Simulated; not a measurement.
# U4S3, a composed functional: a self-consistent calculation at fixed positions

Program: an electronic-structure code (development build), plane waves with its own PAW datasets. The cell matches entry 1010656 of the Crystallography Open Database, at 1.028 times its volume per atom.

## Input

Lengths are in Å, energies in eV and positions fractional. Keys for the starting density, mixing and convergence are left out.

```yaml
crystal:
  lattice:
    - [5.544333, 0.0, 0.0]
    - [0.0, 5.544333, 0.0]
    - [0.0, 0.0, 5.544333]
  atoms:
    - { symbol: U, position: [0.0, 0.0, 0.0] }
    - { symbol: U, position: [0.0, 0.5, 0.5] }
    - { symbol: U, position: [0.5, 0.0, 0.5] }
    - { symbol: U, position: [0.5, 0.5, 0.0] }
    - { symbol: S, position: [0.5, 0.0, 0.0] }
    - { symbol: S, position: [0.0, 0.5, 0.0] }
    - { symbol: S, position: [0.0, 0.0, 0.5] }
kpoints:
  mp_grid: { grid: [3, 3, 3], shift: [0.0, 0.0, 0.0] }
magnetization:
  spin_polarized: false
scf:
  occupations: { method: fermi_dirac }
  lower_state_search: standard
hamiltonian:
  pseudopotentials: { kind: paw }
  xc: { exchange: r2scan, correlation: pbe }
basis:
  ecutwfc: 500
```

## Result

- Free energy: -59109.7415 eV per cell, -8444.2488 eV per atom (its zero depends on the PAW datasets)
- Energy extrapolated to zero smearing: -59109.3788 eV per cell
- Valence electrons: 74
- k-points at the start of the run: 14 (the crystal's symmetry wasn't imposed)
- Spin: not polarised

Electrons near each atom are the smooth valence density's integral over a sphere (radii in Å: U 1.40, S 1.32). The spheres may overlap, only waves up to 11 Å⁻¹ are summed, and the values aren't ionic charges.

| Atom | Electrons |
|---|---|
| U 1 | 10.90 |
| U 2 | 10.81 |
| U 3 | 10.81 |
| U 4 | 10.81 |
| S 5 | 5.68 |
| S 6 | 5.68 |
| S 7 | 5.68 |

Long-wave Fourier components of the smooth valence density, as the integral over the cell of the density times exp(-iG·r), in electrons:

| h k l | d, Å | Re | Im |
|---|---|---|---|
| 0 0 1 | 5.544 | 4.65 | 0.00 |
| 0 1 0 | 5.544 | 4.65 | 0.00 |
| 1 0 0 | 5.544 | 4.65 | 0.00 |
| 0 1 1 | 3.920 | -3.59 | 0.00 |
| 0 1 -1 | 3.920 | -3.59 | 0.00 |
| 1 0 1 | 3.920 | -3.59 | 0.00 |
| 1 0 -1 | 3.920 | -3.59 | 0.00 |
| 1 1 0 | 3.920 | -3.59 | 0.00 |
| 1 -1 0 | 3.920 | -3.59 | 0.00 |
| 1 1 1 | 3.201 | 15.2 | 0.00 |
| 1 1 -1 | 3.201 | 15.2 | 0.00 |
| 1 -1 1 | 3.201 | 15.2 | 0.00 |
| 1 -1 -1 | 3.201 | 15.2 | 0.00 |
| 0 0 2 | 2.772 | 25.6 | 0.00 |

This state isn't known to be the ground state.
